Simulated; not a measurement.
# RhTa, PBE: a self-consistent calculation at fixed positions

Program: an electronic-structure code (development build), plane waves with its own PAW datasets. The cell is a known structure type with other elements put in, at an estimated volume. It was generated, and needn't be a real material.

## Input

Lengths are in Å, energies in eV and positions fractional. Keys for the starting density, mixing and convergence are left out.

```yaml
crystal:
  lattice:
    - [3.08299578, 0.0, 0.0]
    - [0.0, 3.08299578, 0.0]
    - [0.0, 0.0, 3.42229673]
  atoms:
    - { symbol: Rh, position: [0.0, 0.0, 0.0], spin: 1, spin_axis: [1.0, 0.0, 0.0] }
    - { symbol: Ta, position: [0.5, 0.5, 0.5] }
kpoints:
  mp_grid: { grid: [6, 6, 5], shift: [0.5, 0.5, 0.5] }
magnetization:
  noncollinear: true
  spin_orbit: false
  spin_spiral: { q: [-0.043, 0.163, -0.18] }
scf:
  occupations: { method: fermi_dirac }
hamiltonian:
  pseudopotentials: { kind: paw }
  xc: pbe
basis:
  ecutwfc: 420
```

## Result

- Free energy: -16335.8231 eV per cell, -8167.9116 eV per atom (its zero depends on the PAW datasets)
- Energy extrapolated to zero smearing: -16335.7834 eV per cell
- Valence electrons: 30
- k-points at the start of the run: 90
- Spin: spinor wavefunctions, with every site's spin moment under 0.01 μB

Electrons near each atom are the smooth valence density's integral over a sphere (radii in Å: Rh 1.40, Ta 1.40). The spheres may overlap, only waves up to 11 Å⁻¹ are summed, and the values aren't ionic charges.

| Atom | Electrons |
|---|---|
| Rh 1 | 16.47 |
| Ta 2 | 11.20 |

Long-wave Fourier components of the smooth valence density, as the integral over the cell of the density times exp(-iG·r), in electrons:

| h k l | d, Å | Re | Im |
|---|---|---|---|
| 0 0 1 | 3.422 | 4.29 | 0.00 |
| 0 1 0 | 3.083 | 4.24 | 0.00 |
| 1 0 0 | 3.083 | 4.25 | 0.00 |
| 0 1 1 | 2.291 | 12.4 | 0.00 |
| 0 1 -1 | 2.291 | 12.4 | 0.00 |
| 1 0 1 | 2.291 | 12.4 | 0.00 |
| 1 0 -1 | 2.291 | 12.4 | 0.00 |
| 1 1 0 | 2.180 | 11.5 | 0.00 |
| 1 -1 0 | 2.180 | 11.5 | 0.00 |
| 1 1 1 | 1.839 | 2.87 | 0.00 |
| 1 1 -1 | 1.839 | 2.87 | 0.00 |
| 1 -1 1 | 1.839 | 2.87 | 0.00 |
| 1 -1 -1 | 1.839 | 2.87 | 0.00 |
| 0 0 2 | 1.711 | 7.41 | 0.00 |

This state isn't known to be the ground state.
